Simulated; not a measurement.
# ClLuO4Bi2, Hartree-Fock: a self-consistent calculation at fixed positions

Program: an electronic-structure code (development build), plane waves with its own PAW datasets. The cell matches entry 1526508 of the Crystallography Open Database, at 1.001 times its volume per atom.

## Input

Lengths are in Å, energies in eV and positions fractional. Keys for the starting density, mixing and convergence are left out.

```yaml
crystal:
  lattice:
    - [3.824766, 0.0, 0.0]
    - [0.0, 3.824766, 0.0]
    - [0.0, 0.0, 8.859628]
  atoms:
    - { symbol: Cl, position: [0.0, 0.0, 0.5] }
    - { symbol: Lu, position: [0.0, 0.0, 0.0] }
    - { symbol: O, position: [0.5, 0.0, 0.848] }
    - { symbol: O, position: [0.0, 0.5, 0.848] }
    - { symbol: O, position: [0.5, 0.0, 0.152] }
    - { symbol: O, position: [0.0, 0.5, 0.152] }
    - { symbol: Bi, position: [0.5, 0.5, 0.7193] }
    - { symbol: Bi, position: [0.5, 0.5, 0.2807] }
kpoints:
  mp_grid: { grid: [3, 3, 1], shift: [0, 0, 0] }
magnetization:
  spin_polarized: false
scf:
  occupations: { method: fermi_dirac }
hamiltonian:
  pseudopotentials: { kind: paw }
  xc: hf
basis:
  ecutwfc: 420
```

## Result

The hybrid ran on the mesh above. Its free energy and density were then corrected to a 5×5×2 mesh, by adding the change that a PBE run showed between the two meshes.

- Free energy: -42437.9225 eV per cell, -5304.7403 eV per atom (its zero depends on the PAW datasets)
- Valence electrons: 86
- k-points at the start of the run: 3
- Spin: not polarised

Electrons near each atom are the smooth valence density's integral over a sphere (radii in Å: Cl 1.28, Lu 1.40, O 0.95, Bi 1.40). The spheres may overlap, only waves up to 11 Å⁻¹ are summed, and the values aren't ionic charges.

| Atom | Electrons |
|---|---|
| Cl 1 | 6.30 |
| Lu 2 | 22.78 |
| O 3 | 5.86 |
| O 4 | 5.86 |
| O 5 | 5.86 |
| O 6 | 5.86 |
| Bi 7 | 12.59 |
| Bi 8 | 12.59 |

Long-wave Fourier components of the smooth valence density, as its integral over the cell times exp(-iG·r), in electrons:

| h k l | d, Å | Re | Im |
|---|---|---|---|
| 0 0 1 | 8.860 | 25.4 | 0.00 |
| 0 0 2 | 4.430 | -1.16 | 0.00 |
| 0 1 0 | 3.825 | 4.84 | 0.00 |
| 1 0 0 | 3.825 | 4.84 | 0.00 |
| 0 1 1 | 3.511 | 17.9 | 0.00 |
| 0 1 -1 | 3.511 | 17.9 | 0.00 |
| 1 0 1 | 3.511 | 17.9 | 0.00 |
| 1 0 -1 | 3.511 | 17.9 | 0.00 |
| 0 0 3 | 2.953 | 4.36 | 0.00 |
| 0 1 2 | 2.895 | 34.1 | 0.00 |
| 0 1 -2 | 2.895 | 34.1 | 0.00 |
| 1 0 2 | 2.895 | 34.1 | 0.00 |
| 1 0 -2 | 2.895 | 34.1 | 0.00 |
| 1 1 0 | 2.704 | 15.9 | 0.00 |

This state isn't known to be the ground state.
